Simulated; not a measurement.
# F12Na4Ir4, PBE: a self-consistent calculation at fixed positions

Program: an electronic-structure code (development build), plane waves with its own PAW datasets. The cell is disordered. It was generated, and needn't be a real material.

## Input

Lengths are in Å, energies in eV and positions fractional. Keys for the starting density, mixing and convergence are left out.

```yaml
crystal:
  lattice:
    - [7.603108, -0.08175, -0.35348]
    - [0.256934, 6.401831, 1.230968]
    - [0.815016, 1.162297, 5.489714]
  atoms:
    - { symbol: F, position: [0.007438, 0.829977, 0.650679], spin: 0.6 }
    - { symbol: F, position: [0.165031, 0.072748, 0.986204], spin: 0.6 }
    - { symbol: F, position: [0.709813, 0.43563, 0.513804], spin: 0.6 }
    - { symbol: F, position: [0.499871, 0.036386, 0.735745], spin: 0.6 }
    - { symbol: F, position: [0.20371, 0.436726, 0.375156], spin: 0.6 }
    - { symbol: F, position: [0.184884, 0.7691, 0.490868], spin: 0.6 }
    - { symbol: F, position: [0.646169, 0.20751, 0.790623], spin: 0.6 }
    - { symbol: F, position: [0.076814, 0.660777, 0.320148], spin: 0.6 }
    - { symbol: F, position: [0.665249, 0.460742, 0.795165], spin: 0.6 }
    - { symbol: F, position: [0.295844, 0.930505, 0.210789], spin: 0.6 }
    - { symbol: F, position: [0.018138, 0.449267, 0.636068], spin: 0.6 }
    - { symbol: F, position: [0.33106, 0.656964, 0.332042], spin: 0.6 }
    - { symbol: Na, position: [0.532914, 0.362079, 0.225615], spin: 0.6 }
    - { symbol: Na, position: [0.605367, 0.859078, 0.154855], spin: 0.6 }
    - { symbol: Na, position: [0.257075, 0.760136, 0.899664], spin: 0.6 }
    - { symbol: Na, position: [0.362857, 0.369149, 0.742996], spin: 0.6 }
    - { symbol: Ir, position: [0.894173, 0.565995, 0.089609], spin: -0.75 }
    - { symbol: Ir, position: [0.08239, 0.152536, 0.321601], spin: 0.75 }
    - { symbol: Ir, position: [0.920325, 0.093156, 0.805497], spin: -0.75 }
    - { symbol: Ir, position: [0.713476, 0.82608, 0.654349], spin: -0.75 }
kpoints:
  mp_grid: { grid: [3, 3, 4], shift: [0.5, 0.5, 0.5] }
magnetization:
  spin_polarized: true
scf:
  occupations: { method: fermi_dirac, width: 0.0509 }
  lower_state_search: "off"
hamiltonian:
  pseudopotentials: { kind: paw }
  xc: pbe
basis:
  ecutwfc: 420
```

## Result

- Free energy: -63344.8494 eV per cell, -3167.2425 eV per atom (its zero depends on the PAW datasets)
- Valence electrons: 188
- Spin: collinear
- Total spin moment of the cell: about -1.4 μB

Electrons near each atom are the smooth valence density's integral over a sphere (radii in Å: F 0.96, Na 1.40, Ir 1.40). The spheres may overlap, only waves up to 11 Å⁻¹ are summed, and the values aren't ionic charges. The spin moments are the program's own, from other spheres that don't overlap.

| Atom | Electrons | Spin moment, μB |
|---|---|---|
| F 1 | 6.70 | 0.03 |
| F 2 | 6.72 | 0.00 |
| F 3 | 6.68 | -0.03 |
| F 4 | 6.68 | 0.00 |
| F 5 | 6.71 | -0.02 |
| F 6 | 6.77 | 0.33 |
| F 7 | 6.76 | -0.05 |
| F 8 | 6.72 | -0.04 |
| F 9 | 6.71 | 0.03 |
| F 10 | 6.78 | 0.13 |
| F 11 | 6.63 | -0.01 |
| F 12 | 6.77 | 0.17 |
| Na 13 | 8.25 | 0.00 |
| Na 14 | 8.40 | 0.00 |
| Na 15 | 8.34 | 0.00 |
| Na 16 | 8.29 | 0.00 |
| Ir 17 | 15.43 | -0.58 |
| Ir 18 | 15.52 | -0.75 |
| Ir 19 | 15.55 | -0.37 |
| Ir 20 | 15.59 | 0.24 |

Long-wave Fourier components of the smooth valence density, as its integral over the cell times exp(-iG·r), in electrons:

| h k l | d, Å | Re | Im |
|---|---|---|---|
| 1 0 0 | 7.575 | 21.4 | -0.62 |
| 0 1 0 | 6.008 | 0.90 | 7.65 |
| 0 0 1 | 5.198 | -6.29 | 10.2 |
| 0 1 1 | 5.014 | 16.2 | 12.4 |
| 1 -1 0 | 4.752 | -0.48 | -6.09 |
| 1 1 0 | 4.664 | 5.92 | -2.99 |
| 1 0 1 | 4.492 | -33.6 | 0.61 |
| 1 1 1 | 4.338 | -20.5 | -5.85 |
| 1 0 -1 | 4.106 | 23.6 | 10.9 |
| 1 -1 -1 | 4.041 | 0.37 | -16.4 |
| 2 0 0 | 3.788 | -3.93 | -21.1 |
| 0 1 -1 | 3.340 | 1.90 | -15.9 |
| 2 -1 0 | 3.232 | 8.34 | 12.5 |
| 2 0 1 | 3.212 | -6.43 | 12.9 |

This state isn't known to be the ground state.
